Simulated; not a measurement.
# RbF3V, RPBE with spin-orbit coupling: a self-consistent calculation at fixed positions

Program: an electronic-structure code (development build), plane waves with its own PAW datasets. The cell matches entry 4344528 of the Crystallography Open Database, at 0.999 times its volume per atom.

## Input

Lengths are in Å, energies in eV and positions fractional. Keys for the starting density, mixing and convergence are left out.

```yaml
crystal:
  lattice:
    - [4.18003085, 0.0, 0.0]
    - [0.0, 4.18003085, 0.0]
    - [0.0, 0.0, 4.18003085]
  atoms:
    - { symbol: Rb, position: [0.0, 0.0, 0.0] }
    - { symbol: F, position: [0.5, 0.5, 0.0] }
    - { symbol: F, position: [0.0, 0.5, 0.5] }
    - { symbol: F, position: [0.5, 0.0, 0.5] }
    - { symbol: V, position: [0.5, 0.5, 0.5], spin: 2, spin_axis: [0.0, 0.0, 1.0] }
kpoints:
  mp_grid: { grid: [4, 4, 4], shift: [0.0, 0.0, 0.0] }
magnetization:
  noncollinear: true
  spin_orbit: true
scf:
  occupations: { method: methfessel_paxton, width: 0.0191 }
hamiltonian:
  pseudopotentials: { kind: paw_fr }
  xc: rpbe
basis:
  ecutwfc: 420
```

## Result

- Free energy: -8627.4642 eV per cell, -1725.4928 eV per atom (its zero depends on the PAW datasets)
- Energy extrapolated to zero smearing: -8627.4642 eV per cell
- Valence electrons: 43
- k-points at the start of the run: 18
- Spin: spinor wavefunctions
- Total spin moment of the cell: about (0.0, 0.0, 3.0) μB

Electrons near each atom are the smooth valence density's integral over a sphere (radii in Å: Rb 1.40, F 0.96, V 1.40). The spheres may overlap, only waves up to 11 Å⁻¹ are summed, and the values aren't ionic charges. The spin moments are the program's own, under a smooth weight round each atom that overlaps its neighbours', so an atom can show some of a neighbour's spin and they needn't add up to the total.

| Atom | Electrons | Spin moment (x, y, z), μB |
|---|---|---|
| Rb 1 | 7.50 | 0.00, 0.00, 0.01 |
| F 2 | 6.75 | 0.00, 0.00, 0.21 |
| F 3 | 6.75 | 0.00, 0.00, 0.21 |
| F 4 | 6.75 | 0.00, 0.00, 0.21 |
| V 5 | 12.25 | 0.00, 0.00, 2.42 |

Long-wave Fourier components of the smooth valence density, as its integral over the cell times exp(-iG·r), in electrons:

| h k l | d, Å | Re | Im |
|---|---|---|---|
| 0 0 1 | 4.180 | -10.5 | 0.00 |
| 0 1 0 | 4.180 | -10.5 | 0.00 |
| 1 0 0 | 4.180 | -10.5 | 0.00 |
| 0 1 1 | 2.956 | 6.93 | 0.00 |
| 0 1 -1 | 2.956 | 6.93 | 0.00 |
| 1 0 1 | 2.956 | 6.93 | 0.00 |
| 1 0 -1 | 2.956 | 6.93 | 0.00 |
| 1 1 0 | 2.956 | 6.93 | 0.00 |
| 1 -1 0 | 2.956 | 6.93 | 0.00 |
| 1 1 1 | 2.413 | 10.2 | 0.00 |
| 1 1 -1 | 2.413 | 10.2 | 0.00 |
| 1 -1 1 | 2.413 | 10.2 | 0.00 |
| 1 -1 -1 | 2.413 | 10.2 | 0.00 |
| 0 0 2 | 2.090 | 20.8 | 0.00 |

This state isn't known to be the ground state.
